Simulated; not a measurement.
# AgHo, a composed functional: a self-consistent calculation at fixed positions

Program: an electronic-structure code (development build), plane waves with its own PAW datasets. The cell is a known structure type with other elements put in, at an estimated volume. It was generated, and needn't be a real material.

## Input

Lengths are in Å, energies in eV and positions fractional. Keys for the starting density, mixing and convergence are left out.

```yaml
crystal:
  lattice:
    - [3.676516, 0.0, 0.0]
    - [0.0, 3.676516, 0.0]
    - [0.0, 0.0, 3.652816]
  atoms:
    - { symbol: Ag, position: [0.5, 0.5, 0.5] }
    - { symbol: Ho, position: [0.0, 0.0, 0.0] }
kpoints:
  mp_grid: { grid: [3, 3, 3], shift: [0, 0, 0] }
magnetization:
  spin_polarized: false
scf:
  occupations: { method: fermi_dirac }
hamiltonian:
  pseudopotentials: { kind: paw }
  xc:
    exchange: pbe
    correlation: pbe
    exx: { coeff: 0.115, omega: 0.301 }
basis:
  ecutwfc: 420
```

## Result

The hybrid ran on the mesh above. Its free energy and density were then corrected to a 5×5×5 mesh, by adding the change that a PBE run showed between the two meshes.

- Free energy: -18907.9335 eV per cell, -9453.9667 eV per atom (its zero depends on the PAW datasets)
- Valence electrons: 40
- Spin: not polarised

Electrons near each atom are the smooth valence density's integral over a sphere (radii in Å: Ag 1.40, Ho 1.40). The spheres may overlap, only waves up to 11 Å⁻¹ are summed, and the values aren't ionic charges.

| Atom | Electrons |
|---|---|
| Ag 1 | 18.10 |
| Ho 2 | 18.87 |

Long-wave Fourier components of the smooth valence density, as its integral over the cell times exp(-iG·r), in electrons:

| h k l | d, Å | Re | Im |
|---|---|---|---|
| 0 1 0 | 3.676 | 0.90 | 0.00 |
| 1 0 0 | 3.676 | 0.91 | 0.00 |
| 0 0 1 | 3.653 | 0.89 | 0.00 |
| 1 1 0 | 2.600 | 23.4 | 0.00 |
| 1 -1 0 | 2.600 | 23.4 | 0.00 |
| 0 1 1 | 2.591 | 23.3 | 0.00 |
| 0 1 -1 | 2.591 | 23.4 | 0.00 |
| 1 0 1 | 2.591 | 23.3 | 0.00 |
| 1 0 -1 | 2.591 | 23.3 | 0.00 |
| 1 1 1 | 2.118 | 1.19 | 0.00 |
| 1 1 -1 | 2.118 | 1.21 | 0.00 |
| 1 -1 1 | 2.118 | 1.21 | 0.00 |
| 1 -1 -1 | 2.118 | 1.19 | 0.00 |
| 0 2 0 | 1.838 | 15.8 | 0.00 |

A later search on this cell and these settings reached a state 236 meV per atom lower, so the state above isn't the ground state.
